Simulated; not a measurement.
# La3Mg3Au3, PBE: a self-consistent calculation at fixed positions

Program: an electronic-structure code (development build), plane waves with its own PAW datasets. The cell is disordered. It was generated, and needn't be a real material.

## Input

Lengths are in Å, energies in eV and positions fractional. Keys for the starting density, mixing and convergence are left out.

```yaml
crystal:
  lattice:
    - [5.922653, 0.380114, -0.405783]
    - [0.257872, 7.115761, 0.640738]
    - [-0.081051, 0.718416, 5.8589]
  atoms:
    - { symbol: La, position: [0.09883, 0.219909, 0.931799] }
    - { symbol: La, position: [0.563083, 0.017487, 0.348099] }
    - { symbol: La, position: [0.349267, 0.623818, 0.052221] }
    - { symbol: Mg, position: [0.906371, 0.438715, 0.414991] }
    - { symbol: Mg, position: [0.600298, 0.144296, 0.817409] }
    - { symbol: Mg, position: [0.835231, 0.76514, 0.069351] }
    - { symbol: Au, position: [0.370013, 0.484427, 0.588829] }
    - { symbol: Au, position: [0.068576, 0.066824, 0.468467] }
    - { symbol: Au, position: [0.945016, 0.721797, 0.648018] }
kpoints:
  mp_grid: { grid: [3, 3, 3], shift: [0.5, 0.5, 0.5] }
magnetization:
  spin_polarized: false
scf:
  occupations: { method: fermi_dirac }
  lower_state_search: "off"
hamiltonian:
  pseudopotentials: { kind: paw }
  xc: pbe
basis:
  ecutwfc: 420
```

## Result

- Free energy: -63971.2195 eV per cell, -7107.9133 eV per atom (its zero depends on the PAW datasets)
- Energy extrapolated to zero smearing: -63971.0924 eV per cell
- Valence electrons: 120
- k-points at the start of the run: 14
- Spin: not polarised

Electrons near each atom are the smooth valence density's integral over a sphere (radii in Å: La 1.40, Mg 1.40, Au 1.40). The spheres may overlap, only waves up to 11 Å⁻¹ are summed, and the values aren't ionic charges.

| Atom | Electrons |
|---|---|
| La 1 | 8.26 |
| La 2 | 8.26 |
| La 3 | 8.21 |
| Mg 4 | 9.00 |
| Mg 5 | 9.05 |
| Mg 6 | 9.06 |
| Au 7 | 17.82 |
| Au 8 | 17.90 |
| Au 9 | 17.87 |

Long-wave Fourier components of the smooth valence density, as its integral over the cell times exp(-iG·r), in electrons:

| h k l | d, Å | Re | Im |
|---|---|---|---|
| 0 1 0 | 6.947 | -2.28 | 3.26 |
| 1 0 0 | 5.896 | 18.5 | -3.77 |
| 0 0 1 | 5.746 | -25.8 | 12.8 |
| 0 1 1 | 4.994 | 1.90 | -3.86 |
| 1 1 0 | 4.765 | -2.13 | 18.8 |
| 1 0 -1 | 4.327 | -16.5 | 6.96 |
| 1 -1 0 | 4.266 | 17.6 | 0.03 |
| 0 1 -1 | 4.018 | 4.48 | 12.0 |
| 1 0 1 | 3.931 | -9.86 | 6.81 |
| 1 -1 -1 | 3.816 | -15.6 | 0.74 |
| 1 1 1 | 3.805 | -29.8 | 4.45 |
| 1 1 -1 | 3.544 | 12.7 | -1.12 |
| 0 2 0 | 3.473 | 5.84 | -20.4 |
| 0 2 1 | 3.309 | -21.5 | -13.0 |

This state isn't known to be the ground state.
